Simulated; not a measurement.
# Cl4Re, PBE: a self-consistent calculation at fixed positions

Program: an electronic-structure code (development build), plane waves with its own PAW datasets. The cell is a known structure type with other elements put in, then strained and with its atoms displaced. It was generated, and needn't be a real material.

## Input

Lengths are in Å, energies in eV and positions fractional. Keys for the starting density, mixing and convergence are left out.

```yaml
crystal:
  lattice:
    - [4.014739, 4.195541, 0.059681]
    - [4.033934, -4.21382, 0.012424]
    - [-0.032374, -0.020206, -3.609507]
  atoms:
    - { symbol: Cl, position: [0.195277, 0.815234, 0.558361] }
    - { symbol: Cl, position: [0.833131, 0.190826, 0.506403] }
    - { symbol: Re, position: [0.987645, 0.013565, 0.026367] }
    - { symbol: Cl, position: [0.254965, 0.276333, 0.044126] }
    - { symbol: Cl, position: [0.704574, 0.680553, 0.970341] }
kpoints:
  mp_grid: { grid: [3, 3, 5], shift: [0.0, 0.5, 0.5] }
magnetization:
  spin_polarized: false
scf:
  occupations: { method: fermi_dirac }
  lower_state_search: "off"
hamiltonian:
  pseudopotentials: { kind: paw }
  xc: pbe
basis:
  ecutwfc: 420
```

## Result

- Free energy: -15187.7681 eV per cell, -3037.5536 eV per atom (its zero depends on the PAW datasets)
- Energy extrapolated to zero smearing: -15187.6706 eV per cell
- Valence electrons: 43
- k-points at the start of the run: 23
- Spin: not polarised

Electrons near each atom are the smooth valence density's integral over a sphere (radii in Å: Cl 1.28, Re 1.40). The spheres may overlap, only waves up to 11 Å⁻¹ are summed, and the values aren't ionic charges.

| Atom | Electrons |
|---|---|
| Cl 1 | 6.24 |
| Cl 2 | 6.41 |
| Re 3 | 13.82 |
| Cl 4 | 6.35 |
| Cl 5 | 6.14 |

Long-wave Fourier components of the smooth valence density, as its integral over the cell times exp(-iG·r), in electrons:

| h k l | d, Å | Re | Im |
|---|---|---|---|
| 0 1 0 | 5.828 | 13.3 | -1.48 |
| 1 0 0 | 5.800 | 15.3 | 0.34 |
| 1 -1 0 | 4.204 | 13.6 | 2.07 |
| 1 1 0 | 4.024 | 11.4 | -3.41 |
| 0 0 1 | 3.609 | 9.49 | -0.23 |
| 1 0 -1 | 3.093 | 4.65 | 1.68 |
| 0 1 -1 | 3.075 | 6.26 | 0.23 |
| 0 1 1 | 3.061 | 0.79 | -1.59 |
| 1 0 1 | 3.036 | 3.78 | -0.37 |
| 0 2 0 | 2.914 | -2.20 | -2.77 |
| 2 0 0 | 2.900 | -2.46 | 0.32 |
| 1 -1 -1 | 2.754 | 15.9 | 3.08 |
| 1 -1 1 | 2.723 | 17.7 | -1.55 |
| 1 1 -1 | 2.711 | -4.07 | -1.23 |

This state isn't known to be the ground state.
